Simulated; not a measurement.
# B2Zn2Na4Au4Lu2, PBE: a self-consistent calculation at fixed positions

Program: an electronic-structure code (development build), plane waves with its own PAW datasets. The cell is a stack of two films. It was generated, and needn't be a real material.

## Input

Lengths are in Å, energies in eV and positions fractional. Keys for the starting density, mixing and convergence are left out.

```yaml
crystal:
  lattice:
    - [8.483526, -0.044154, -0.091643]
    - [0.028223, -5.308121, -0.011191]
    - [-0.080138, 0.01531, 7.431207]
  atoms:
    - { symbol: B, position: [0.743879, 0.31136, 0.293948] }
    - { symbol: B, position: [0.239106, 0.81646, 0.325436] }
    - { symbol: Zn, position: [0.245577, 0.55479, 0.062324] }
    - { symbol: Zn, position: [0.240179, 0.072342, 0.077379] }
    - { symbol: Na, position: [0.412868, 0.31353, 0.411339] }
    - { symbol: Na, position: [0.568618, 0.805805, 0.204613] }
    - { symbol: Na, position: [0.916496, 0.814125, 0.210245] }
    - { symbol: Na, position: [0.07669, 0.322843, 0.41299] }
    - { symbol: Au, position: [0.673956, 0.487124, 0.632804] }
    - { symbol: Au, position: [0.671839, 0.995683, 0.647676] }
    - { symbol: Au, position: [0.303925, 0.751223, 0.823961] }
    - { symbol: Au, position: [0.047436, 0.258302, 0.833547] }
    - { symbol: Lu, position: [0.95114, 0.754174, 0.822137] }
    - { symbol: Lu, position: [0.397471, 0.247556, 0.83126] }
kpoints:
  mp_grid: { grid: [2, 4, 3], shift: [0.0, 0.5, 0.5] }
magnetization:
  spin_polarized: false
scf:
  occupations: { method: fermi_dirac }
hamiltonian:
  pseudopotentials: { kind: paw }
  xc: pbe
basis:
  ecutwfc: 420
```

## Result

- Free energy: -94950.5767 eV per cell, -6782.1840 eV per atom (its zero depends on the PAW datasets)
- Energy extrapolated to zero smearing: -94950.4445 eV per cell
- Valence electrons: 192
- k-points at the start of the run: 12
- Spin: not polarised

Electrons near each atom are the smooth valence density's integral over a sphere (radii in Å: B 1.15, Zn 1.40, Na 1.40, Au 1.40, Lu 1.40). The spheres may overlap, only waves up to 11 Å⁻¹ are summed, and the values aren't ionic charges.

| Atom | Electrons |
|---|---|
| B 1 | 2.03 |
| B 2 | 2.23 |
| Zn 3 | 11.89 |
| Zn 4 | 11.56 |
| Na 5 | 8.33 |
| Na 6 | 8.24 |
| Na 7 | 8.31 |
| Na 8 | 8.25 |
| Au 9 | 17.82 |
| Au 10 | 17.82 |
| Au 11 | 18.14 |
| Au 12 | 17.90 |
| Lu 13 | 22.80 |
| Lu 14 | 23.00 |

Long-wave Fourier components of the smooth valence density, as its integral over the cell times exp(-iG·r), in electrons:

| h k l | d, Å | Re | Im |
|---|---|---|---|
| 1 0 0 | 8.482 | -0.89 | -20.8 |
| 0 0 1 | 7.430 | 24.2 | 59.2 |
| 1 0 -1 | 5.649 | 20.8 | -41.7 |
| 1 0 1 | 5.530 | 11.1 | -41.3 |
| 0 1 0 | 5.308 | -0.90 | -1.71 |
| 1 1 0 | 4.521 | -18.9 | 20.7 |
| 1 -1 0 | 4.478 | 17.7 | -11.7 |
| 0 1 -1 | 4.327 | 1.85 | 14.4 |
| 0 1 1 | 4.311 | 11.9 | 11.2 |
| 2 0 0 | 4.241 | -1.42 | 6.64 |
| 1 1 -1 | 3.888 | 10.5 | 7.38 |
| 1 -1 -1 | 3.849 | -13.2 | -4.28 |
| 1 1 1 | 3.837 | -16.4 | 5.71 |
| 1 -1 1 | 3.822 | 18.8 | -7.29 |

This state isn't known to be the ground state.
